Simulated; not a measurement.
# I8C4H8, r2SCAN: a self-consistent calculation at fixed positions

Program: an electronic-structure code (development build), plane waves with its own PAW datasets. The cell is a crystal's, with a point defect. It was generated, and needn't be a real material.

## Input

Lengths are in Å, energies in eV and positions fractional. Keys for the starting density, mixing and convergence are left out.

```yaml
crystal:
  lattice:
    - [-3.641492, -6.65789, 0.090916]
    - [7.23172, -0.037437, 4.806964]
    - [-7.467278, 0.037608, 5.171096]
  atoms:
    - { symbol: I, position: [0.73285, 0.058069, 0.69054] }
    - { symbol: I, position: [0.736429, 0.544952, 0.675258] }
    - { symbol: I, position: [0.718553, 0.044327, 0.176589] }
    - { symbol: I, position: [0.733374, 0.554955, 0.19418] }
    - { symbol: I, position: [0.264462, 0.181284, 0.053304] }
    - { symbol: I, position: [0.282584, 0.672643, 0.025946] }
    - { symbol: I, position: [0.256058, 0.188, 0.563842] }
    - { symbol: I, position: [0.271467, 0.683964, 0.557973] }
    - { symbol: C, position: [0.014043, 0.511643, 0.496952] }
    - { symbol: C, position: [0.988247, 0.01318, 0.498468] }
    - { symbol: C, position: [0.007368, 0.487263, 0.992512] }
    - { symbol: H, position: [0.003407, 0.991422, 0.994357] }
    - { symbol: C, position: [0.995565, 0.486943, 0.382943] }
    - { symbol: H, position: [0.026005, 0.007571, 0.384346] }
    - { symbol: H, position: [0.007906, 0.484255, 0.867224] }
    - { symbol: H, position: [0.015184, 0.000392, 0.894782] }
    - { symbol: H, position: [0.99766, 0.400124, 0.503947] }
    - { symbol: H, position: [0.991987, 0.864372, 0.499249] }
    - { symbol: H, position: [0.996407, 0.379923, 0.990704] }
    - { symbol: H, position: [0.003783, 0.873295, 0.001609] }
kpoints:
  mp_grid: { grid: [3, 3, 3], shift: [0.5, 0.0, 0.0] }
magnetization:
  spin_polarized: false
scf:
  occupations: { method: cold, width: 0.0106 }
  lower_state_search: "off"
hamiltonian:
  pseudopotentials: { kind: paw }
  xc: r2scan
basis:
  ecutwfc: 500
```

## Result

- Free energy: -61338.5213 eV per cell, -3066.9261 eV per atom (its zero depends on the PAW datasets)
- Energy extrapolated to zero smearing: -61338.5213 eV per cell
- Valence electrons: 160
- k-points at the start of the run: 14
- Spin: not polarised

Electrons near each atom are the smooth valence density's integral over a sphere (radii in Å: I 1.40, C 1.06, H 0.66). The spheres may overlap, only waves up to 11 Å⁻¹ are summed, and the values aren't ionic charges.

| Atom | Electrons |
|---|---|
| I 1 | 15.11 |
| I 2 | 15.05 |
| I 3 | 15.04 |
| I 4 | 15.01 |
| I 5 | 15.04 |
| I 6 | 15.06 |
| I 7 | 15.10 |
| I 8 | 15.09 |
| C 9 | 5.44 |
| C 10 | 4.15 |
| C 11 | 4.25 |
| H 12 | 0.73 |
| C 13 | 4.65 |
| H 14 | 1.07 |
| H 15 | 0.83 |
| H 16 | 0.58 |
| H 17 | 1.01 |
| H 18 | 0.67 |
| H 19 | 1.16 |
| H 20 | 0.50 |

Long-wave Fourier components of the smooth valence density, as its integral over the cell times exp(-iG·r), in electrons:

| h k l | d, Å | Re | Im |
|---|---|---|---|
| 0 0 1 | 8.060 | -3.79 | 1.76 |
| 0 1 0 | 7.737 | -6.63 | -1.53 |
| 1 0 0 | 6.676 | 6.59 | -0.30 |
| 0 1 -1 | 6.462 | 1.48 | -1.26 |
| 1 -1 1 | 6.407 | -2.94 | 1.84 |
| 1 0 1 | 6.108 | -3.00 | -1.81 |
| 1 -1 0 | 5.961 | -4.79 | 3.68 |
| 0 1 1 | 4.985 | 2.00 | 0.99 |
| 1 0 -1 | 4.525 | -9.82 | -1.42 |
| 1 1 0 | 4.466 | -5.73 | -1.42 |
| 1 -1 2 | 4.412 | -3.00 | -1.19 |
| 1 -2 1 | 4.251 | -4.00 | -3.55 |
| 0 0 2 | 4.030 | 18.5 | -59.6 |
| 1 0 2 | 4.018 | 19.3 | -59.1 |

This state isn't known to be the ground state.
